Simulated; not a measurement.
# O6RuGa2Ho, PBE: a self-consistent calculation at fixed positions

Program: an electronic-structure code (development build), plane waves with its own PAW datasets. The cell is a known structure type with other elements put in, then strained and with its atoms displaced. It was generated, and needn't be a real material.

## Input

Lengths are in Å, energies in eV and positions fractional. Keys for the starting density, mixing and convergence are left out.

```yaml
crystal:
  lattice:
    - [0.157215, 3.793143, 3.828093]
    - [3.811258, 0.012251, 3.973057]
    - [3.832423, 3.959273, -0.008915]
  atoms:
    - { symbol: O, position: [0.769692, 0.234758, 0.221803] }
    - { symbol: O, position: [0.242737, 0.758267, 0.23287] }
    - { symbol: O, position: [0.240758, 0.776706, 0.766352] }
    - { symbol: O, position: [0.762211, 0.226669, 0.773014] }
    - { symbol: O, position: [0.232298, 0.248888, 0.755851] }
    - { symbol: O, position: [0.765978, 0.77543, 0.232791] }
    - { symbol: Ru, position: [0.003882, 0.001302, 0.992947] }
    - { symbol: Ga, position: [0.248521, 0.256379, 0.254445] }
    - { symbol: Ga, position: [0.758448, 0.748583, 0.745303] }
    - { symbol: Ho, position: [0.503671, 0.494458, 0.499489] }
kpoints:
  mp_grid: { grid: [4, 4, 4], shift: [0.5, 0.0, 0.5] }
magnetization:
  spin_polarized: false
scf:
  occupations: { method: fermi_dirac }
  lower_state_search: "off"
hamiltonian:
  pseudopotentials: { kind: paw }
  xc: pbe
basis:
  ecutwfc: 420
```

## Result

- Free energy: -28161.2338 eV per cell, -2816.1234 eV per atom (its zero depends on the PAW datasets)
- Energy extrapolated to zero smearing: -28160.9146 eV per cell
- Valence electrons: 99
- k-points at the start of the run: 32
- Spin: not polarised

Electrons near each atom are the smooth valence density's integral over a sphere (radii in Å: O 0.95, Ru 1.40, Ga 1.40, Ho 1.40). The spheres may overlap, only waves up to 11 Å⁻¹ are summed, and the values aren't ionic charges.

| Atom | Electrons |
|---|---|
| O 1 | 5.88 |
| O 2 | 5.76 |
| O 3 | 5.91 |
| O 4 | 5.80 |
| O 5 | 5.77 |
| O 6 | 5.76 |
| Ru 7 | 17.94 |
| Ga 8 | 11.55 |
| Ga 9 | 11.55 |
| Ho 10 | 19.87 |

Long-wave Fourier components of the smooth valence density, as its integral over the cell times exp(-iG·r), in electrons:

| h k l | d, Å | Re | Im |
|---|---|---|---|
| 0 0 1 | 4.503 | -1.60 | 0.52 |
| 1 1 1 | 4.495 | -0.03 | -0.25 |
| 0 1 0 | 4.468 | -1.74 | -0.74 |
| 1 0 0 | 4.251 | -1.18 | 0.04 |
| 1 1 0 | 3.901 | 17.1 | 0.91 |
| 1 0 1 | 3.865 | 17.0 | 1.13 |
| 0 1 1 | 3.738 | 16.9 | 1.15 |
| 0 1 -1 | 2.803 | 30.9 | -0.57 |
| 1 1 2 | 2.754 | 30.7 | 0.10 |
| 1 2 1 | 2.750 | 30.7 | 1.74 |
| 2 1 1 | 2.691 | 29.8 | -1.47 |
| 1 0 -1 | 2.651 | 29.6 | -0.44 |
| 1 -1 0 | 2.625 | 29.3 | 0.20 |
| 1 2 0 | 2.382 | -3.27 | -0.59 |

This state isn't known to be the ground state.
